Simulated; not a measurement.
# LiGa2Pd, PBE: a self-consistent calculation at fixed positions

Program: an electronic-structure code (development build), plane waves with its own PAW datasets. The cell is strained, with displaced atoms. It was generated, and needn't be a real material.

## Input

Lengths are in Å, energies in eV and positions fractional. Keys for the starting density, mixing and convergence are left out.

```yaml
crystal:
  lattice:
    - [0.099694, 3.081164, 2.920706]
    - [3.132765, -0.020006, 3.040406]
    - [3.1112, 3.1793, 0.001559]
  atoms:
    - { symbol: Li, position: [0.019319, 0.011299, 0.981505] }
    - { symbol: Ga, position: [0.237206, 0.26283, 0.245595] }
    - { symbol: Ga, position: [0.746412, 0.750435, 0.766535] }
    - { symbol: Pd, position: [0.510544, 0.483767, 0.502019] }
kpoints:
  mp_grid: { grid: [5, 5, 5], shift: [0.5, 0.5, 0.5] }
magnetization:
  spin_polarized: false
scf:
  occupations: { method: fermi_dirac }
  lower_state_search: "off"
hamiltonian:
  pseudopotentials: { kind: paw }
  xc: pbe
basis:
  ecutwfc: 420
```

## Result

- Free energy: -14745.5433 eV per cell, -3686.3858 eV per atom (its zero depends on the PAW datasets)
- Energy extrapolated to zero smearing: -14745.5283 eV per cell
- Valence electrons: 47
- k-points at the start of the run: 63
- Spin: not polarised

Electrons near each atom are the smooth valence density's integral over a sphere (radii in Å: Li 1.40, Ga 1.40, Pd 1.40). The spheres may overlap, only waves up to 11 Å⁻¹ are summed, and the values aren't ionic charges.

| Atom | Electrons |
|---|---|
| Li 1 | 3.04 |
| Ga 2 | 12.14 |
| Ga 3 | 12.12 |
| Pd 4 | 17.49 |

Long-wave Fourier components of the smooth valence density, as its integral over the cell times exp(-iG·r), in electrons:

| h k l | d, Å | Re | Im |
|---|---|---|---|
| 0 1 0 | 3.600 | -11.9 | -1.48 |
| 1 1 1 | 3.566 | -12.2 | -0.44 |
| 0 0 1 | 3.560 | -9.79 | 0.36 |
| 1 0 0 | 3.413 | -10.2 | 0.63 |
| 1 0 1 | 3.138 | -4.55 | -1.22 |
| 0 1 1 | 3.070 | -4.61 | 2.62 |
| 1 1 0 | 2.976 | -4.68 | -0.13 |
| 1 1 2 | 2.224 | 24.9 | -0.84 |
| 0 1 -1 | 2.203 | 24.7 | 0.62 |
| 1 2 1 | 2.182 | 24.5 | -0.22 |
| 1 -1 0 | 2.166 | 24.2 | -0.09 |
| 2 1 1 | 2.118 | 23.8 | -0.31 |
| 1 0 -1 | 2.095 | 23.5 | 0.51 |
| 1 0 2 | 1.907 | -7.47 | 0.84 |

This state isn't known to be the ground state.
